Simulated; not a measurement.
# Ca4Mg7Bi8, a composed functional: a self-consistent calculation at fixed positions

Program: an electronic-structure code (development build), plane waves with its own PAW datasets. The cell is a crystal's, with a point defect. It was generated, and needn't be a real material.

## Input

Lengths are in Å, energies in eV and positions fractional. Keys for the starting density, mixing and convergence are left out.

```yaml
crystal:
  lattice:
    - [9.766645, 0.132674, -0.251742]
    - [-4.768423, 7.968794, 0.114081]
    - [-0.203884, -0.011026, 7.699666]
  atoms:
    - { symbol: Ca, position: [0.998473, 0.975447, 0.007068] }
    - { symbol: Ca, position: [0.001971, 0.498095, 0.990159] }
    - { symbol: Ca, position: [0.502314, 0.982271, 0.031577] }
    - { symbol: Ca, position: [0.48557, 0.496375, 0.992358] }
    - { symbol: Mg, position: [0.173323, 0.353168, 0.603876] }
    - { symbol: Mg, position: [0.159553, 0.784556, 0.682846] }
    - { symbol: Mg, position: [0.683153, 0.357564, 0.641608] }
    - { symbol: Mg, position: [0.281382, 0.143835, 0.344052] }
    - { symbol: Mg, position: [0.33822, 0.694696, 0.354368] }
    - { symbol: Mg, position: [0.824579, 0.187803, 0.375491] }
    - { symbol: Mg, position: [0.85351, 0.682595, 0.399163] }
    - { symbol: Bi, position: [0.173111, 0.323701, 0.224906] }
    - { symbol: Bi, position: [0.179638, 0.827165, 0.220564] }
    - { symbol: Bi, position: [0.676182, 0.374351, 0.26053] }
    - { symbol: Bi, position: [0.668991, 0.821724, 0.220045] }
    - { symbol: Bi, position: [0.339481, 0.152066, 0.79658] }
    - { symbol: Bi, position: [0.344998, 0.691643, 0.762332] }
    - { symbol: Bi, position: [0.793394, 0.162821, 0.807422] }
    - { symbol: Bi, position: [0.835757, 0.6848, 0.778739] }
kpoints:
  mp_grid: { grid: [2, 3, 3], shift: [0.0, 0.0, 0.0] }
magnetization:
  spin_polarized: false
scf:
  occupations: { method: gaussian, width: 0.1282 }
  lower_state_search: "off"
hamiltonian:
  pseudopotentials: { kind: paw }
  xc: { exchange: rpbe, correlation: pbe }
basis:
  ecutwfc: 420
```

## Result

- Free energy: -120073.2732 eV per cell, -6319.6460 eV per atom (its zero depends on the PAW datasets)
- Energy extrapolated to zero smearing: -120073.2386 eV per cell
- Valence electrons: 230
- k-points at the start of the run: 10
- Spin: not polarised

Electrons near each atom are the smooth valence density's integral over a sphere (radii in Å: Ca 1.40, Mg 1.40, Bi 1.40). The spheres may overlap, only waves up to 11 Å⁻¹ are summed, and the values aren't ionic charges.

| Atom | Electrons |
|---|---|
| Ca 1 | 8.44 |
| Ca 2 | 8.42 |
| Ca 3 | 8.48 |
| Ca 4 | 8.41 |
| Mg 5 | 8.73 |
| Mg 6 | 9.04 |
| Mg 7 | 8.89 |
| Mg 8 | 8.94 |
| Mg 9 | 8.89 |
| Mg 10 | 8.72 |
| Mg 11 | 8.88 |
| Bi 12 | 13.07 |
| Bi 13 | 13.11 |
| Bi 14 | 13.01 |
| Bi 15 | 12.99 |
| Bi 16 | 12.94 |
| Bi 17 | 13.08 |
| Bi 18 | 12.94 |
| Bi 19 | 13.02 |

Long-wave Fourier components of the smooth valence density, as its integral over the cell times exp(-iG·r), in electrons:

| h k l | d, Å | Re | Im |
|---|---|---|---|
| 1 0 0 | 8.442 | 3.80 | -7.86 |
| 1 -1 0 | 8.237 | -8.99 | -10.8 |
| 0 1 0 | 8.033 | -6.01 | 2.75 |
| 0 0 1 | 7.692 | 11.7 | -7.82 |
| 1 0 -1 | 5.821 | -5.37 | 0.25 |
| 1 -1 -1 | 5.747 | -4.21 | 14.5 |
| 0 1 -1 | 5.561 | 10.1 | 9.60 |
| 1 0 1 | 5.560 | -4.54 | 2.64 |
| 0 1 1 | 5.551 | 11.4 | 1.34 |
| 1 -1 1 | 5.505 | 11.1 | -6.34 |
| 2 -1 0 | 4.877 | 11.1 | -6.64 |
| 1 1 0 | 4.750 | 7.23 | -4.36 |
| 1 -2 0 | 4.640 | -8.08 | 5.48 |
| 2 0 0 | 4.221 | -50.8 | 5.43 |

This state isn't known to be the ground state.
